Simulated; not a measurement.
# W2Fe2Br8, r2SCAN: a self-consistent calculation at fixed positions

Program: an electronic-structure code (development build), plane waves with its own PAW datasets. The cell is a known structure type with other elements put in, then strained and with its atoms displaced. It was generated, and needn't be a real material.

## Input

Lengths are in Å, energies in eV and positions fractional. Keys for the starting density, mixing and convergence are left out.

```yaml
crystal:
  lattice:
    - [6.590505, 0.013311, -0.042541]
    - [0.016019, 7.990097, -0.001497]
    - [-0.054089, -0.00132, 6.869015]
  atoms:
    - { symbol: W, position: [0.010341, 0.182469, 0.263409] }
    - { symbol: W, position: [0.013683, 0.817308, 0.757394] }
    - { symbol: Fe, position: [0.491954, 0.329936, 0.74656] }
    - { symbol: Fe, position: [0.502703, 0.702082, 0.244076] }
    - { symbol: Br, position: [0.198217, 0.117573, 0.594492] }
    - { symbol: Br, position: [0.756816, 0.11135, 0.917976] }
    - { symbol: Br, position: [0.785101, 0.88727, 0.410661] }
    - { symbol: Br, position: [0.232398, 0.885112, 0.086849] }
    - { symbol: Br, position: [0.248099, 0.394095, 0.077338] }
    - { symbol: Br, position: [0.730978, 0.387882, 0.399634] }
    - { symbol: Br, position: [0.740317, 0.618675, 0.926603] }
    - { symbol: Br, position: [0.227307, 0.601563, 0.57885] }
kpoints:
  mp_grid: { grid: [3, 3, 3], shift: [0.0, 0.5, 0.0] }
magnetization:
  spin_polarized: false
scf:
  occupations: { method: fermi_dirac }
  lower_state_search: "off"
hamiltonian:
  pseudopotentials: { kind: paw }
  xc: r2scan
basis:
  ecutwfc: 500
```

## Result

- Free energy: -52102.2891 eV per cell, -4341.8574 eV per atom (its zero depends on the PAW datasets)
- Energy extrapolated to zero smearing: -52101.9766 eV per cell
- Valence electrons: 116
- k-points at the start of the run: 14
- Spin: not polarised

Electrons near each atom are the smooth valence density's integral over a sphere (radii in Å: W 1.40, Fe 1.40, Br 1.40). The spheres may overlap, only waves up to 11 Å⁻¹ are summed, and the values aren't ionic charges.

| Atom | Electrons |
|---|---|
| W 1 | 11.94 |
| W 2 | 11.96 |
| Fe 3 | 14.85 |
| Fe 4 | 14.95 |
| Br 5 | 6.08 |
| Br 6 | 6.03 |
| Br 7 | 6.06 |
| Br 8 | 6.08 |
| Br 9 | 6.05 |
| Br 10 | 6.04 |
| Br 11 | 6.04 |
| Br 12 | 6.07 |

Long-wave Fourier components of the smooth valence density, as its integral over the cell times exp(-iG·r), in electrons:

| h k l | d, Å | Re | Im |
|---|---|---|---|
| 0 1 0 | 7.990 | -1.90 | 1.19 |
| 0 0 1 | 6.869 | 0.66 | -0.77 |
| 1 0 0 | 6.590 | -1.64 | -2.00 |
| 0 1 -1 | 5.209 | -6.51 | 4.46 |
| 0 1 1 | 5.208 | 6.34 | 0.38 |
| 1 1 0 | 5.094 | 21.3 | -0.23 |
| 1 -1 0 | 5.074 | 22.9 | 1.09 |
| 1 0 -1 | 4.790 | -4.61 | -0.37 |
| 1 0 1 | 4.721 | -0.52 | 0.97 |
| 1 1 -1 | 4.114 | 39.7 | -2.67 |
| 1 -1 -1 | 4.102 | -40.0 | -2.13 |
| 1 1 1 | 4.070 | -41.3 | 2.20 |
| 1 -1 1 | 4.060 | 37.9 | 1.46 |
| 0 2 0 | 3.995 | -24.6 | 3.62 |

This state isn't known to be the ground state.
